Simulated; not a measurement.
# As8Sc8, r2SCAN: a self-consistent calculation at fixed positions

Program: an electronic-structure code (development build), plane waves with its own PAW datasets. The cell is a known structure type with other elements put in, at an estimated volume, with no exact symmetry. It was generated, and needn't be a real material.

## Input

Lengths are in Å, energies in eV and positions fractional. Keys for the starting density, mixing and convergence are left out.

```yaml
crystal:
  lattice:
    - [5.85763044, -0.09866983, 0.0467869]
    - [-0.09132265, 5.27951215, -0.01799394]
    - [0.08125034, -0.03376212, 10.09088335]
  atoms:
    - { symbol: As, position: [0.334255, 0.122921, 0.27942] }
    - { symbol: As, position: [0.154047, 0.812592, 0.785594] }
    - { symbol: As, position: [0.856271, 0.374593, 0.718645] }
    - { symbol: As, position: [0.651886, 0.666559, 0.209312] }
    - { symbol: Sc, position: [0.426272, 0.934148, 0.043902] }
    - { symbol: Sc, position: [0.10714, 0.111712, 0.534656] }
    - { symbol: Sc, position: [0.913592, 0.563526, 0.974068] }
    - { symbol: Sc, position: [0.59182, 0.444889, 0.453336] }
    - { symbol: As, position: [0.387303, 0.404828, 0.157537] }
    - { symbol: As, position: [0.086823, 0.572971, 0.645814] }
    - { symbol: As, position: [0.928724, 0.090229, 0.826528] }
    - { symbol: As, position: [0.564719, 0.92672, 0.356178] }
    - { symbol: Sc, position: [0.145589, 0.681428, 0.32718] }
    - { symbol: Sc, position: [0.36677, 0.346499, 0.845489] }
    - { symbol: Sc, position: [0.632344, 0.834872, 0.67594] }
    - { symbol: Sc, position: [0.860861, 0.160061, 0.160365] }
kpoints:
  mp_grid: { grid: [3, 4, 2], shift: [0.5, 0.5, 0.5] }
magnetization:
  spin_polarized: false
scf:
  occupations: { method: fermi_dirac }
  lower_state_search: "off"
hamiltonian:
  pseudopotentials: { kind: paw }
  xc: r2scan
basis:
  ecutwfc: 500
```

## Result

- Free energy: -56025.7672 eV per cell, -3501.6104 eV per atom (its zero depends on the PAW datasets)
- Energy extrapolated to zero smearing: -56025.5083 eV per cell
- Valence electrons: 208
- k-points at the start of the run: 12
- Spin: not polarised

Electrons near each atom are the smooth valence density's integral over a sphere (radii in Å: As 1.40, Sc 1.40). The spheres may overlap, only waves up to 11 Å⁻¹ are summed, and the values aren't ionic charges.

| Atom | Electrons |
|---|---|
| As 1 | 15.73 |
| As 2 | 15.39 |
| As 3 | 16.01 |
| As 4 | 15.03 |
| Sc 5 | 9.69 |
| Sc 6 | 9.56 |
| Sc 7 | 9.60 |
| Sc 8 | 9.56 |
| As 9 | 15.17 |
| As 10 | 15.93 |
| As 11 | 15.35 |
| As 12 | 15.34 |
| Sc 13 | 9.63 |
| Sc 14 | 9.50 |
| Sc 15 | 9.52 |
| Sc 16 | 9.53 |

Long-wave Fourier components of the smooth valence density, as the integral over the cell of the density times exp(-iG·r), in electrons:

| h k l | d, Å | Re | Im |
|---|---|---|---|
| 0 0 1 | 10.090 | 0.33 | -1.11 |
| 1 0 0 | 5.854 | 0.67 | -6.01 |
| 0 1 0 | 5.277 | -2.31 | 1.40 |
| 1 0 1 | 5.099 | -3.10 | 52.9 |
| 0 0 2 | 5.045 | -51.1 | -2.34 |
| 1 0 -1 | 5.029 | 3.15 | -50.7 |
| 0 1 -1 | 4.688 | -0.94 | 2.03 |
| 0 1 1 | 4.664 | -0.69 | -11.9 |
| 1 -1 0 | 3.988 | -4.87 | -0.85 |
| 1 1 0 | 3.855 | -8.19 | -8.37 |
| 1 0 2 | 3.852 | 4.03 | -2.06 |
| 1 0 -2 | 3.792 | -10.3 | 4.99 |
| 1 -1 1 | 3.729 | 3.28 | -20.5 |
| 1 -1 -1 | 3.689 | 8.68 | 19.7 |

This state isn't known to be the ground state.
